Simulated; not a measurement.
# Na4Cl2Br2, BLYP with spin-orbit coupling: a self-consistent calculation at fixed positions

Program: an electronic-structure code (development build), plane waves with its own PAW datasets. The cell is a known structure type with other elements put in, at an estimated volume. It was generated, and needn't be a real material.

## Input

Lengths are in Å, energies in eV and positions fractional. Keys for the starting density, mixing and convergence are left out.

```yaml
crystal:
  lattice:
    - [4.301471, 0.0, 0.0]
    - [0.0, 7.331732, 0.0]
    - [0.0, -2.51326, 7.008047]
  atoms:
    - { symbol: Na, position: [0.02037, 0.76842, 0.25537] }
    - { symbol: Na, position: [0.52121, 0.76797, 0.75364] }
    - { symbol: Na, position: [0.02121, 0.23203, 0.74636] }
    - { symbol: Na, position: [0.52037, 0.23158, 0.24463] }
    - { symbol: Cl, position: [0.52013, 0.50073, 0.00034] }
    - { symbol: Cl, position: [0.02013, 0.49927, 0.49966] }
    - { symbol: Br, position: [0.02162, 0.99945, 0.99954] }
    - { symbol: Br, position: [0.52162, 0.00055, 0.50046] }
kpoints:
  mp_grid: { grid: [4, 3, 3], shift: [0.0, 0.0, 0.5] }
magnetization:
  noncollinear: true
  spin_orbit: true
scf:
  occupations: { method: fermi_dirac }
hamiltonian:
  pseudopotentials: { kind: paw_fr }
  xc: blyp
basis:
  ecutwfc: 420
```

## Result

- Free energy: -13731.1322 eV per cell, -1716.3915 eV per atom (its zero depends on the PAW datasets)
- Energy extrapolated to zero smearing: -13731.1322 eV per cell
- Valence electrons: 64
- k-points at the start of the run: 15
- Spin: spinor wavefunctions, with every site's spin moment under 0.01 μB

Electrons near each atom are the smooth valence density's integral over a sphere (radii in Å: Na 1.40, Cl 1.28, Br 1.40). The spheres may overlap, only waves up to 11 Å⁻¹ are summed, and the values aren't ionic charges.

| Atom | Electrons |
|---|---|
| Na 1 | 8.18 |
| Na 2 | 8.18 |
| Na 3 | 8.18 |
| Na 4 | 8.18 |
| Cl 5 | 6.19 |
| Cl 6 | 6.19 |
| Br 7 | 6.13 |
| Br 8 | 6.13 |

Long-wave Fourier components of the smooth valence density, as its integral over the cell times exp(-iG·r), in electrons:

| h k l | d, Å | Re | Im |
|---|---|---|---|
| 0 1 0 | 6.901 | 3.14 | 0.00 |
| 0 1 -1 | 6.042 | 0.00 | -0.09 |
| 0 1 1 | 4.252 | 0.00 | -0.07 |
| 1 0 1 | 3.666 | -1.93 | 0.17 |
| 1 0 -1 | 3.666 | -1.93 | 0.17 |
| 0 1 -2 | 3.663 | -2.78 | 0.00 |
| 1 1 0 | 3.651 | -0.08 | -0.01 |
| 1 -1 0 | 3.651 | 0.08 | 0.01 |
| 0 2 -1 | 3.617 | 0.00 | -0.05 |
| 1 1 -1 | 3.504 | -11.8 | 1.54 |
| 1 -1 1 | 3.504 | -11.8 | 1.54 |
| 0 0 2 | 3.504 | -11.9 | 0.00 |
| 0 2 0 | 3.451 | -11.4 | 0.00 |
| 1 1 1 | 3.024 | 39.1 | -5.14 |

This state isn't known to be the ground state.
